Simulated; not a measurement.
# HfOs, PBE: a self-consistent calculation at fixed positions

Program: an electronic-structure code (development build), plane waves with its own PAW datasets. The cell is a known structure type with other elements put in, at an estimated volume. It was generated, and needn't be a real material.

## Input

Lengths are in Å, energies in eV and positions fractional. Keys for the starting density, mixing and convergence are left out.

```yaml
crystal:
  lattice:
    - [3.235545, 0.0, 0.0]
    - [0.0, 3.235545, 0.0]
    - [0.0, 0.0, 3.235545]
  atoms:
    - { symbol: Hf, position: [0.5, 0.5, 0.5] }
    - { symbol: Os, position: [0.0, 0.0, 0.0] }
kpoints:
  mp_grid: { grid: [6, 6, 6], shift: [0.5, 0.5, 0.5] }
magnetization:
  spin_polarized: false
scf:
  occupations: { method: fermi_dirac }
  lower_state_search: "off"
hamiltonian:
  pseudopotentials: { kind: paw }
  xc: pbe
basis:
  ecutwfc: 420
```

## Result

- Free energy: -27107.2369 eV per cell, -13553.6184 eV per atom (its zero depends on the PAW datasets)
- Energy extrapolated to zero smearing: -27107.2330 eV per cell
- Valence electrons: 42
- k-points at the start of the run: 10
- Spin: not polarised

Electrons near each atom are the smooth valence density's integral over a sphere (radii in Å: Hf 1.40, Os 1.40). The spheres may overlap, only waves up to 11 Å⁻¹ are summed, and the values aren't ionic charges.

| Atom | Electrons |
|---|---|
| Hf 1 | 24.24 |
| Os 2 | 14.97 |

Long-wave Fourier components of the smooth valence density, as its integral over the cell times exp(-iG·r), in electrons:

| h k l | d, Å | Re | Im |
|---|---|---|---|
| 0 0 1 | 3.236 | -8.45 | 0.00 |
| 0 1 0 | 3.236 | -8.45 | 0.00 |
| 1 0 0 | 3.236 | -8.45 | 0.00 |
| 0 1 1 | 2.288 | 20.4 | 0.00 |
| 0 1 -1 | 2.288 | 20.4 | 0.00 |
| 1 0 1 | 2.288 | 20.4 | 0.00 |
| 1 0 -1 | 2.288 | 20.4 | 0.00 |
| 1 1 0 | 2.288 | 20.4 | 0.00 |
| 1 -1 0 | 2.288 | 20.4 | 0.00 |
| 1 1 1 | 1.868 | -6.77 | 0.00 |
| 1 1 -1 | 1.868 | -6.77 | 0.00 |
| 1 -1 1 | 1.868 | -6.77 | 0.00 |
| 1 -1 -1 | 1.868 | -6.77 | 0.00 |
| 0 0 2 | 1.618 | 12.1 | 0.00 |

This state isn't known to be the ground state.
